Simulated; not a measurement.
# Sc2Sn2Pd4, BLYP: a self-consistent calculation at fixed positions

Program: an electronic-structure code (development build), plane waves with its own PAW datasets. The cell is disordered. It was generated, and needn't be a real material.

## Input

Lengths are in Å, energies in eV and positions fractional. Keys for the starting density, mixing and convergence are left out.

```yaml
crystal:
  lattice:
    - [5.410393, -0.346098, -0.328815]
    - [0.381914, 5.584863, -0.04164]
    - [-0.377073, -1.000272, 5.072993]
  atoms:
    - { symbol: Sc, position: [0.684448, 0.007471, 0.411858] }
    - { symbol: Sc, position: [0.633376, 0.529076, 0.647767] }
    - { symbol: Sn, position: [0.182163, 0.730423, 0.768493] }
    - { symbol: Sn, position: [0.010449, 0.411212, 0.007048] }
    - { symbol: Pd, position: [0.372736, 0.16142, 0.800298] }
    - { symbol: Pd, position: [0.809385, 0.983191, 0.923368] }
    - { symbol: Pd, position: [0.176367, 0.062598, 0.300835] }
    - { symbol: Pd, position: [0.461262, 0.570974, 0.138395] }
kpoints:
  mp_grid: { grid: [4, 4, 4], shift: [0.0, 0.0, 0.0] }
magnetization:
  spin_polarized: false
scf:
  occupations: { method: fermi_dirac }
  lower_state_search: "off"
hamiltonian:
  pseudopotentials: { kind: paw }
  xc: blyp
basis:
  ecutwfc: 420
```

## Result

- Free energy: -44316.1375 eV per cell, -5539.5172 eV per atom (its zero depends on the PAW datasets)
- Energy extrapolated to zero smearing: -44316.0556 eV per cell
- Valence electrons: 122
- k-points at the start of the run: 36
- Spin: not polarised

Electrons near each atom are the smooth valence density's integral over a sphere (radii in Å: Sc 1.40, Sn 1.40, Pd 1.40). The spheres may overlap, only waves up to 11 Å⁻¹ are summed, and the values aren't ionic charges.

| Atom | Electrons |
|---|---|
| Sc 1 | 9.63 |
| Sc 2 | 9.73 |
| Sn 3 | 12.56 |
| Sn 4 | 12.55 |
| Pd 5 | 17.55 |
| Pd 6 | 17.60 |
| Pd 7 | 17.33 |
| Pd 8 | 17.49 |

Long-wave Fourier components of the smooth valence density, as the integral over the cell of the density times exp(-iG·r), in electrons:

| h k l | d, Å | Re | Im |
|---|---|---|---|
| 0 1 0 | 5.478 | 13.1 | -4.29 |
| 1 0 0 | 5.391 | -6.72 | -10.8 |
| 0 0 1 | 5.037 | 23.3 | 8.51 |
| 0 1 -1 | 4.159 | -7.05 | -1.28 |
| 1 0 -1 | 3.925 | 9.75 | 0.46 |
| 1 -1 0 | 3.882 | 16.0 | 3.57 |
| 1 1 0 | 3.804 | 5.50 | 0.74 |
| 1 0 1 | 3.477 | 3.49 | -1.93 |
| 1 1 -1 | 3.436 | 19.0 | 17.0 |
| 0 1 1 | 3.378 | -8.39 | -1.34 |
| 1 -1 1 | 3.166 | 14.2 | 2.80 |
| 1 -1 -1 | 2.991 | -12.6 | 26.8 |
| 1 1 1 | 2.749 | -16.2 | -0.16 |
| 0 2 0 | 2.739 | 27.4 | -21.2 |

This state isn't known to be the ground state.
